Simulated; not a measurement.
# In2Ge2O7, r2SCAN: a self-consistent calculation at fixed positions

Program: an electronic-structure code (development build), plane waves with its own PAW datasets. The cell is a known structure type with other elements put in, at an estimated volume, with no exact symmetry. It was generated, and needn't be a real material.

## Input

Lengths are in Å, energies in eV and positions fractional. Keys for the starting density, mixing and convergence are left out.

```yaml
crystal:
  lattice:
    - [3.22672259, 4.207583, 0.05319741]
    - [3.2457816, -4.22202315, -0.02193312]
    - [1.01392213, -0.0434308, -4.65416088]
  atoms:
    - { symbol: In, position: [0.304883, 0.690167, 0.002321] }
    - { symbol: In, position: [0.688908, 0.321342, 0.986198] }
    - { symbol: Ge, position: [0.23, 0.241126, 0.606323] }
    - { symbol: Ge, position: [0.766578, 0.756786, 0.407346] }
    - { symbol: O, position: [0.987722, 0.996381, 0.50296] }
    - { symbol: O, position: [0.400645, 0.406421, 0.272232] }
    - { symbol: O, position: [0.609826, 0.605825, 0.721383] }
    - { symbol: O, position: [0.400699, 0.071496, 0.789025] }
    - { symbol: O, position: [0.930718, 0.59203, 0.21093] }
    - { symbol: O, position: [0.590395, 0.918526, 0.219012] }
    - { symbol: O, position: [0.085474, 0.40666, 0.790682] }
kpoints:
  mp_grid: { grid: [4, 4, 4], shift: [0.0, 0.5, 0.0] }
magnetization:
  spin_polarized: false
scf:
  occupations: { method: fermi_dirac }
  lower_state_search: "off"
hamiltonian:
  pseudopotentials: { kind: paw }
  xc: r2scan
basis:
  ecutwfc: 500
```

## Result

- Free energy: -23809.4635 eV per cell, -2164.4967 eV per atom (its zero depends on the PAW datasets)
- Energy extrapolated to zero smearing: -23809.4635 eV per cell
- Valence electrons: 96
- k-points at the start of the run: 32
- Spin: not polarised

Electrons near each atom are the smooth valence density's integral over a sphere (radii in Å: In 1.40, Ge 1.40, O 0.95). The spheres may overlap, only waves up to 11 Å⁻¹ are summed, and the values aren't ionic charges.

| Atom | Electrons |
|---|---|
| In 1 | 11.92 |
| In 2 | 11.81 |
| Ge 3 | 16.00 |
| Ge 4 | 16.40 |
| O 5 | 6.00 |
| O 6 | 5.92 |
| O 7 | 6.04 |
| O 8 | 5.93 |
| O 9 | 5.93 |
| O 10 | 5.90 |
| O 11 | 6.00 |

Long-wave Fourier components of the smooth valence density, as its integral over the cell times exp(-iG·r), in electrons:

| h k l | d, Å | Re | Im |
|---|---|---|---|
| 0 1 0 | 5.064 | -9.80 | 1.06 |
| 1 0 0 | 5.060 | -7.22 | -0.14 |
| 0 0 1 | 4.659 | -0.93 | 1.44 |
| 1 -1 0 | 4.214 | 14.4 | 0.01 |
| 0 1 1 | 3.778 | 5.36 | -0.32 |
| 1 0 1 | 3.729 | 3.76 | -1.33 |
| 1 0 -1 | 3.189 | -24.9 | -1.72 |
| 1 1 0 | 3.165 | -15.0 | -0.42 |
| 0 1 -1 | 3.161 | -26.5 | -0.87 |
| 1 -1 -1 | 3.153 | -35.3 | -1.81 |
| 1 -1 1 | 3.098 | -34.5 | -0.16 |
| 1 1 1 | 2.915 | 32.6 | -0.89 |
| 1 -2 0 | 2.569 | 8.39 | 0.96 |
| 2 -1 0 | 2.567 | 11.8 | 1.68 |

This state isn't known to be the ground state.
